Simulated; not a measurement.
# Sr2Sn2H2Ga2, r2SCAN: a self-consistent calculation at fixed positions

Program: an electronic-structure code (development build), plane waves with its own PAW datasets. The cell is strained, with displaced atoms. It was generated, and needn't be a real material.

## Input

Lengths are in Å, energies in eV and positions fractional. Keys for the starting density, mixing and convergence are left out.

```yaml
crystal:
  lattice:
    - [4.3718, -0.003171, -5.107005]
    - [-2.198809, 3.761559, -0.008776]
    - [4.408753, -0.005307, 5.138916]
  atoms:
    - { symbol: Sr, position: [0.015086, 0.974156, 0.991817] }
    - { symbol: Sr, position: [0.503016, 0.982239, 0.461716] }
    - { symbol: Sn, position: [0.450341, 0.687408, 0.886358] }
    - { symbol: Sn, position: [0.943537, 0.679617, 0.396708] }
    - { symbol: H, position: [0.373356, 0.332388, 0.324299] }
    - { symbol: H, position: [0.856246, 0.359027, 0.781898] }
    - { symbol: Ga, position: [0.04007, 0.32675, 0.63196] }
    - { symbol: Ga, position: [0.557718, 0.344755, 0.146765] }
kpoints:
  mp_grid: { grid: [3, 5, 3], shift: [0.5, 0.5, 0.0] }
magnetization:
  spin_polarized: false
scf:
  occupations: { method: cold, width: 0.1198 }
  lower_state_search: "off"
hamiltonian:
  pseudopotentials: { kind: paw }
  xc: r2scan
basis:
  ecutwfc: 500
```

## Result

- Free energy: -26803.9081 eV per cell, -3350.4885 eV per atom (its zero depends on the PAW datasets)
- Energy extrapolated to zero smearing: -26803.9081 eV per cell
- Valence electrons: 76
- k-points at the start of the run: 23
- Spin: not polarised

Electrons near each atom are the smooth valence density's integral over a sphere (radii in Å: Sr 1.40, Sn 1.40, H 0.66, Ga 1.40). The spheres may overlap, only waves up to 11 Å⁻¹ are summed, and the values aren't ionic charges.

| Atom | Electrons |
|---|---|
| Sr 1 | 8.03 |
| Sr 2 | 8.06 |
| Sn 3 | 12.40 |
| Sn 4 | 12.50 |
| H 5 | 0.67 |
| H 6 | 0.68 |
| Ga 7 | 12.26 |
| Ga 8 | 12.23 |

Long-wave Fourier components of the smooth valence density, as its integral over the cell times exp(-iG·r), in electrons:

| h k l | d, Å | Re | Im |
|---|---|---|---|
| 0 0 1 | 6.109 | -1.36 | -1.49 |
| 1 0 0 | 6.074 | 0.09 | 1.19 |
| 1 0 -1 | 5.123 | -24.5 | -7.95 |
| 0 1 -1 | 4.015 | 1.02 | 1.46 |
| 1 -1 0 | 4.004 | -0.22 | -1.00 |
| 1 -1 1 | 3.794 | -12.5 | -2.04 |
| 1 0 1 | 3.788 | -7.39 | 4.53 |
| 0 1 0 | 3.759 | -7.87 | 0.71 |
| 1 0 -2 | 3.121 | 2.10 | 2.03 |
| 2 0 -1 | 3.107 | 0.32 | -2.24 |
| 0 1 -2 | 3.059 | 39.6 | 3.15 |
| 0 0 2 | 3.055 | 7.79 | 1.82 |
| 2 -1 0 | 3.040 | 13.3 | -1.10 |
| 2 0 0 | 3.037 | 37.0 | 0.02 |

This state isn't known to be the ground state.
